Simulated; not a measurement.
# Bi2O9PbNb2, PBE: a self-consistent calculation at fixed positions

Program: an electronic-structure code (development build), plane waves with its own PAW datasets. The cell is a known structure type with other elements put in, then strained and with its atoms displaced. It was generated, and needn't be a real material.

## Input

Lengths are in Å, energies in eV and positions fractional. Keys for the starting density, mixing and convergence are left out.

```yaml
crystal:
  lattice:
    - [-2.820481, 2.801266, -0.001093]
    - [2.788409, -0.037077, 12.826398]
    - [2.7203, 2.701285, 0.00666]
  atoms:
    - { symbol: Bi, position: [0.210518, 0.403532, 0.777092] }
    - { symbol: Bi, position: [0.796039, 0.597155, 0.224309] }
    - { symbol: O, position: [0.2591, 0.499009, 0.252019] }
    - { symbol: O, position: [0.493323, 0.996281, 0.489233] }
    - { symbol: Pb, position: [0.997306, 0.006002, 0.979358] }
    - { symbol: O, position: [0.085528, 0.177138, 0.415982] }
    - { symbol: O, position: [0.422761, 0.816465, 0.10018] }
    - { symbol: Nb, position: [0.412259, 0.82377, 0.574273] }
    - { symbol: Nb, position: [0.580825, 0.182097, 0.38917] }
    - { symbol: O, position: [0.339614, 0.65356, 0.645495] }
    - { symbol: O, position: [0.64891, 0.349502, 0.326044] }
    - { symbol: O, position: [0.898888, 0.824078, 0.585119] }
    - { symbol: O, position: [0.574314, 0.175562, 0.912745] }
    - { symbol: O, position: [0.730944, 0.501272, 0.745497] }
kpoints:
  mp_grid: { grid: [5, 2, 5], shift: [0.5, 0.5, 0.0] }
magnetization:
  spin_polarized: false
scf:
  occupations: { method: fermi_dirac }
  lower_state_search: "off"
hamiltonian:
  pseudopotentials: { kind: paw }
  xc: pbe
basis:
  ecutwfc: 420
```

## Result

- Free energy: -50913.4125 eV per cell, -3636.6723 eV per atom (its zero depends on the PAW datasets)
- Energy extrapolated to zero smearing: -50913.4038 eV per cell
- Valence electrons: 124
- k-points at the start of the run: 25
- Spin: not polarised

Electrons near each atom are the smooth valence density's integral over a sphere (radii in Å: Bi 1.40, O 0.95, Pb 1.40, Nb 1.40). The spheres may overlap, only waves up to 11 Å⁻¹ are summed, and the values aren't ionic charges.

| Atom | Electrons |
|---|---|
| Bi 1 | 12.62 |
| Bi 2 | 12.60 |
| O 3 | 5.66 |
| O 4 | 5.59 |
| Pb 5 | 11.73 |
| O 6 | 5.73 |
| O 7 | 5.81 |
| Nb 8 | 11.96 |
| Nb 9 | 11.91 |
| O 10 | 5.51 |
| O 11 | 5.51 |
| O 12 | 5.73 |
| O 13 | 5.82 |
| O 14 | 5.67 |

Long-wave Fourier components of the smooth valence density, as its integral over the cell times exp(-iG·r), in electrons:

| h k l | d, Å | Re | Im |
|---|---|---|---|
| 0 1 0 | 12.822 | -2.00 | -0.29 |
| 0 2 0 | 6.411 | 5.97 | -0.40 |
| 0 3 0 | 4.274 | -17.8 | -0.73 |
| 1 -1 0 | 3.929 | -5.06 | 0.24 |
| 1 0 0 | 3.928 | -12.4 | -0.40 |
| 0 1 1 | 3.793 | -5.25 | -1.46 |
| 0 0 1 | 3.789 | -12.4 | -1.57 |
| 1 -2 0 | 3.605 | 1.12 | 1.58 |
| 1 1 0 | 3.604 | 0.66 | 0.06 |
| 0 2 1 | 3.502 | -0.86 | 0.80 |
| 0 1 -1 | 3.493 | 2.16 | -2.55 |
| 0 4 0 | 3.206 | -5.57 | -0.35 |
| 1 -3 0 | 3.143 | 27.1 | 0.39 |
| 1 2 0 | 3.141 | 26.0 | -1.41 |

This state isn't known to be the ground state.
